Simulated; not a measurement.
# La4Cd4Te4, PBE: a self-consistent calculation at fixed positions

Program: an electronic-structure code (development build), plane waves with its own PAW datasets. The cell is disordered. It was generated, and needn't be a real material.

## Input

Lengths are in Å, energies in eV and positions fractional. Keys for the starting density, mixing and convergence are left out.

```yaml
crystal:
  lattice:
    - [7.792632, 0.276863, -0.978737]
    - [-0.109547, 6.684889, 1.355821]
    - [-0.191368, 0.727648, 7.783036]
  atoms:
    - { symbol: La, position: [0.851665, 0.545714, 0.994708] }
    - { symbol: La, position: [0.054208, 0.806767, 0.598652] }
    - { symbol: La, position: [0.286466, 0.763478, 0.0812] }
    - { symbol: La, position: [0.493901, 0.599043, 0.610139] }
    - { symbol: Cd, position: [0.450488, 0.284064, 0.274172] }
    - { symbol: Cd, position: [0.609869, 0.137069, 0.010675] }
    - { symbol: Cd, position: [0.341992, 0.128353, 0.705897] }
    - { symbol: Cd, position: [0.698858, 0.993838, 0.711708] }
    - { symbol: Te, position: [0.734299, 0.760198, 0.28883] }
    - { symbol: Te, position: [0.819466, 0.226061, 0.385893] }
    - { symbol: Te, position: [0.105136, 0.138878, 0.209599] }
    - { symbol: Te, position: [0.132176, 0.439134, 0.420507] }
kpoints:
  mp_grid: { grid: [3, 3, 3], shift: [0.0, 0.0, 0.0] }
magnetization:
  spin_polarized: false
scf:
  occupations: { method: fermi_dirac }
  lower_state_search: "off"
hamiltonian:
  pseudopotentials: { kind: paw }
  xc: pbe
basis:
  ecutwfc: 420
```

## Result

- Free energy: -85940.8112 eV per cell, -7161.7343 eV per atom (its zero depends on the PAW datasets)
- Energy extrapolated to zero smearing: -85940.6111 eV per cell
- Valence electrons: 188
- k-points at the start of the run: 14
- Spin: not polarised

Electrons near each atom are the smooth valence density's integral over a sphere (radii in Å: La 1.40, Cd 1.40, Te 1.40). The spheres may overlap, only waves up to 11 Å⁻¹ are summed, and the values aren't ionic charges.

| Atom | Electrons |
|---|---|
| La 1 | 8.21 |
| La 2 | 8.22 |
| La 3 | 8.16 |
| La 4 | 8.17 |
| Cd 5 | 18.72 |
| Cd 6 | 18.74 |
| Cd 7 | 18.77 |
| Cd 8 | 18.76 |
| Te 9 | 14.13 |
| Te 10 | 14.18 |
| Te 11 | 14.17 |
| Te 12 | 14.20 |

Long-wave Fourier components of the smooth valence density, as its integral over the cell times exp(-iG·r), in electrons:

| h k l | d, Å | Re | Im |
|---|---|---|---|
| 1 0 0 | 7.770 | -19.3 | 11.3 |
| 0 0 1 | 7.401 | -14.6 | -21.2 |
| 0 1 0 | 6.525 | 26.4 | -35.9 |
| 1 0 -1 | 5.811 | -12.7 | 22.4 |
| 0 1 1 | 5.806 | -6.35 | 25.0 |
| 1 1 0 | 5.093 | -24.6 | 30.6 |
| 1 0 1 | 4.998 | -13.4 | -5.40 |
| 1 -1 0 | 4.907 | -2.65 | -2.49 |
| 1 -1 -1 | 4.850 | -21.1 | -2.57 |
| 1 1 1 | 4.475 | -6.07 | -8.90 |
| 0 1 -1 | 4.310 | 26.8 | -22.6 |
| 1 1 -1 | 3.962 | 10.1 | 7.42 |
| 2 0 0 | 3.885 | -16.6 | -12.4 |
| 0 1 2 | 3.717 | -12.3 | -11.2 |

This state isn't known to be the ground state.
